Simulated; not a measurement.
# Ga7P8, r2SCAN: a self-consistent calculation at fixed positions

Program: an electronic-structure code (development build), plane waves with its own PAW datasets. The cell is a crystal's, with a point defect. It was generated, and needn't be a real material.

## Input

Lengths are in Å, energies in eV and positions fractional. Keys for the starting density, mixing and convergence are left out.

```yaml
crystal:
  lattice:
    - [0.0, 5.45260887, 5.45260887]
    - [5.45260887, 0.0, 5.45260887]
    - [5.45260887, 5.45260887, 0.0]
  atoms:
    - { symbol: Ga, position: [0.0, 0.0, 0.5] }
    - { symbol: Ga, position: [0.0, 0.5, 0.0] }
    - { symbol: Ga, position: [0.0, 0.5, 0.5] }
    - { symbol: Ga, position: [0.5, 0.0, 0.0] }
    - { symbol: Ga, position: [0.5, 0.0, 0.5] }
    - { symbol: Ga, position: [0.5, 0.5, 0.0] }
    - { symbol: Ga, position: [0.5, 0.5, 0.5] }
    - { symbol: P, position: [0.125, 0.125, 0.125], spin: 0.5 }
    - { symbol: P, position: [0.125, 0.125, 0.625], spin: 0.5 }
    - { symbol: P, position: [0.125, 0.625, 0.125], spin: 0.5 }
    - { symbol: P, position: [0.125, 0.625, 0.625] }
    - { symbol: P, position: [0.625, 0.125, 0.125], spin: 0.5 }
    - { symbol: P, position: [0.625, 0.125, 0.625] }
    - { symbol: P, position: [0.625, 0.625, 0.125] }
    - { symbol: P, position: [0.625, 0.625, 0.625] }
kpoints:
  mp_grid: { grid: [3, 3, 3], shift: [0.0, 0.0, 0.0] }
magnetization:
  spin_polarized: true
scf:
  occupations: { method: fermi_dirac }
hamiltonian:
  pseudopotentials: { kind: paw }
  xc: r2scan
basis:
  ecutwfc: 500
total_charge: -1
```

## Result

- Free energy: -32602.9321 eV per cell, -2173.5288 eV per atom (its zero depends on the PAW datasets)
- Energy extrapolated to zero smearing: -32602.8813 eV per cell
- Valence electrons: 132
- k-points at the start of the run: 4
- Spin: collinear
- Total spin moment of the cell: about 1.4 μB

Electrons near each atom are the smooth valence density's integral over a sphere (radii in Å: Ga 1.40, P 1.39). The spheres may overlap, only waves up to 11 Å⁻¹ are summed, and the values aren't ionic charges. The spin moments are the program's own, from other spheres that don't overlap.

| Atom | Electrons | Spin moment, μB |
|---|---|---|
| Ga 1 | 12.38 | 0.00 |
| Ga 2 | 12.38 | 0.00 |
| Ga 3 | 12.38 | 0.00 |
| Ga 4 | 12.38 | 0.00 |
| Ga 5 | 12.38 | 0.00 |
| Ga 6 | 12.38 | 0.00 |
| Ga 7 | 12.36 | 0.00 |
| P 8 | 4.50 | 0.20 |
| P 9 | 4.50 | 0.20 |
| P 10 | 4.50 | 0.20 |
| P 11 | 4.71 | 0.00 |
| P 12 | 4.50 | 0.20 |
| P 13 | 4.71 | 0.00 |
| P 14 | 4.71 | 0.00 |
| P 15 | 4.71 | 0.00 |

Long-wave Fourier components of the smooth valence density, as its integral over the cell times exp(-iG·r), in electrons:

| h k l | d, Å | Re | Im |
|---|---|---|---|
| 0 1 0 | 6.296 | -11.6 | -0.08 |
| 1 0 0 | 6.296 | -11.6 | -0.08 |
| 1 1 1 | 6.296 | -11.6 | 0.08 |
| 0 0 1 | 6.296 | -11.6 | -0.08 |
| 0 1 1 | 5.453 | -11.3 | 0.00 |
| 1 0 1 | 5.453 | -11.3 | 0.00 |
| 1 1 0 | 5.453 | -11.3 | 0.00 |
| 1 1 2 | 3.856 | -10.1 | 0.00 |
| 1 -1 0 | 3.856 | -10.1 | 0.00 |
| 0 1 -1 | 3.856 | -10.1 | 0.00 |
| 1 0 -1 | 3.856 | -10.1 | 0.00 |
| 1 2 1 | 3.856 | -10.1 | 0.00 |
| 2 1 1 | 3.856 | -10.1 | 0.00 |
| 1 -1 1 | 3.288 | -9.43 | -0.10 |

This state isn't known to be the ground state.
